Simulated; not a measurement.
# Zn2Te2N4H8, r2SCAN: a self-consistent calculation at fixed positions

Program: an electronic-structure code (development build), plane waves with its own PAW datasets. The cell is a slab in vacuum. It was generated, and needn't be a real material.

## Input

Lengths are in Å, energies in eV and positions fractional. Keys for the starting density, mixing and convergence are left out.

```yaml
crystal:
  lattice:
    - [8.131544, 0.0, 0.0]
    - [1.643716, 8.265376, 0.0]
    - [0.0, 0.0, 13.600851]
  atoms:
    - { symbol: Zn, position: [0.582611, 0.101034, 0.050563] }
    - { symbol: Zn, position: [0.491728, 0.610742, 0.074338] }
    - { symbol: Te, position: [0.706719, 0.797054, 0.130521] }
    - { symbol: Te, position: [0.481932, 0.3496, 0.176244] }
    - { symbol: "N", position: [0.948315, 0.381025, 0.219914] }
    - { symbol: "N", position: [0.232273, 0.758561, 0.08676] }
    - { symbol: H, position: [0.912689, 0.488176, 0.183822] }
    - { symbol: H, position: [0.229784, 0.865965, 0.056626] }
    - { symbol: H, position: [0.898121, 0.159759, 0.024323] }
    - { symbol: H, position: [0.156694, 0.69382, 0.059123] }
    - { symbol: "N", position: [0.024382, 0.250738, 0.154667] }
    - { symbol: "N", position: [0.181867, 0.781198, 0.189279] }
    - { symbol: H, position: [0.026407, 0.147852, 0.189836] }
    - { symbol: H, position: [0.20872, 0.686083, 0.219293] }
    - { symbol: H, position: [0.146811, 0.267733, 0.153925] }
    - { symbol: H, position: [0.053711, 0.795811, 0.175312] }
kpoints:
  mp_grid: { grid: [3, 2, 1], shift: [0.5, 0.5, 0.0] }
magnetization:
  spin_polarized: false
scf:
  occupations: { method: fermi_dirac }
  lower_state_search: "off"
hamiltonian:
  pseudopotentials: { kind: paw }
  xc: r2scan
basis:
  ecutwfc: 500
```

## Result

- Free energy: -22301.9118 eV per cell, -1393.8695 eV per atom (its zero depends on the PAW datasets)
- Energy extrapolated to zero smearing: -22301.8958 eV per cell
- Valence electrons: 84
- k-points at the start of the run: 3
- Spin: not polarised

Electrons near each atom are the smooth valence density's integral over a sphere (radii in Å: Zn 1.40, Te 1.40, N 1.02, H 0.66). The spheres may overlap, only waves up to 11 Å⁻¹ are summed, and the values aren't ionic charges.

| Atom | Electrons |
|---|---|
| Zn 1 | 10.84 |
| Zn 2 | 11.05 |
| Te 3 | 14.03 |
| Te 4 | 14.05 |
| N 5 | 5.04 |
| N 6 | 5.57 |
| H 7 | 0.96 |
| H 8 | 1.01 |
| H 9 | 0.47 |
| H 10 | 1.05 |
| N 11 | 5.37 |
| N 12 | 5.57 |
| H 13 | 1.02 |
| H 14 | 1.26 |
| H 15 | 0.91 |
| H 16 | 0.94 |

Long-wave Fourier components of the smooth valence density, as its integral over the cell times exp(-iG·r), in electrons:

| h k l | d, Å | Re | Im |
|---|---|---|---|
| 0 0 1 | 13.601 | 53.3 | -55.5 |
| 0 1 0 | 8.265 | -6.03 | 4.72 |
| 1 0 0 | 7.975 | -23.1 | 6.93 |
| 0 1 1 | 7.063 | 1.39 | 15.3 |
| 0 1 -1 | 7.063 | -0.50 | -1.20 |
| 1 0 1 | 6.880 | -17.7 | 16.6 |
| 1 0 -1 | 6.880 | -23.3 | -3.81 |
| 0 0 2 | 6.800 | -2.14 | -58.7 |
| 1 1 0 | 6.396 | 5.44 | 7.87 |
| 1 1 1 | 5.788 | 7.65 | 2.99 |
| 1 1 -1 | 5.788 | -0.49 | 8.99 |
| 0 1 2 | 5.251 | 17.6 | 11.9 |
| 0 1 -2 | 5.251 | 1.99 | 3.53 |
| 1 -1 0 | 5.250 | 4.24 | 6.32 |

This state isn't known to be the ground state.
